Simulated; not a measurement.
# La2Ga2Se, PBEsol: a self-consistent calculation at fixed positions

Program: an electronic-structure code (development build), plane waves with its own PAW datasets. The cell is a known structure type with other elements put in, at an estimated volume. It was generated, and needn't be a real material.

## Input

Lengths are in Å, energies in eV and positions fractional. Keys for the starting density, mixing and convergence are left out.

```yaml
crystal:
  lattice:
    - [2.157367, 3.736666, 0.0]
    - [-2.157367, 3.736666, 0.0]
    - [0.0, 0.0, 7.552375]
  atoms:
    - { symbol: La, position: [0.3333, 0.3334, 0.29] }
    - { symbol: La, position: [0.6667, 0.6666, 0.71] }
    - { symbol: Ga, position: [0.3333, 0.3334, 0.62] }
    - { symbol: Ga, position: [0.6667, 0.6666, 0.38] }
    - { symbol: Se, position: [0.0, 0.0, 0.0] }
kpoints:
  mp_grid: { grid: [5, 5, 3], shift: [0.0, 0.0, 0.5] }
magnetization:
  spin_polarized: false
scf:
  occupations: { method: fermi_dirac }
  lower_state_search: "off"
hamiltonian:
  pseudopotentials: { kind: paw }
  xc: pbesol
basis:
  ecutwfc: 420
```

## Result

- Free energy: -25231.6475 eV per cell, -5046.3295 eV per atom (its zero depends on the PAW datasets)
- Energy extrapolated to zero smearing: -25231.5700 eV per cell
- Valence electrons: 64
- k-points at the start of the run: 24
- Spin: not polarised

Electrons near each atom are the smooth valence density's integral over a sphere (radii in Å: La 1.40, Ga 1.40, Se 1.40). The spheres may overlap, only waves up to 11 Å⁻¹ are summed, and the values aren't ionic charges.

| Atom | Electrons |
|---|---|
| La 1 | 8.62 |
| La 2 | 8.62 |
| Ga 3 | 12.61 |
| Ga 4 | 12.61 |
| Se 5 | 14.91 |

Long-wave Fourier components of the smooth valence density, as its integral over the cell times exp(-iG·r), in electrons:

| h k l | d, Å | Re | Im |
|---|---|---|---|
| 0 0 1 | 7.552 | -7.35 | 0.00 |
| 0 0 2 | 3.776 | 4.14 | 0.00 |
| 0 1 0 | 3.737 | -3.38 | 0.00 |
| 1 1 0 | 3.737 | -3.36 | 0.00 |
| 1 0 0 | 3.737 | -3.36 | 0.00 |
| 0 1 1 | 3.349 | 23.3 | 0.00 |
| 0 1 -1 | 3.349 | 16.5 | 0.00 |
| 1 1 1 | 3.349 | 16.4 | 0.00 |
| 1 1 -1 | 3.349 | 23.3 | 0.00 |
| 1 0 1 | 3.349 | 23.3 | 0.00 |
| 1 0 -1 | 3.349 | 16.4 | 0.00 |
| 0 1 2 | 2.656 | 0.31 | 0.00 |
| 0 1 -2 | 2.656 | 24.1 | 0.00 |
| 1 1 2 | 2.656 | 24.1 | 0.00 |

This state isn't known to be the ground state.
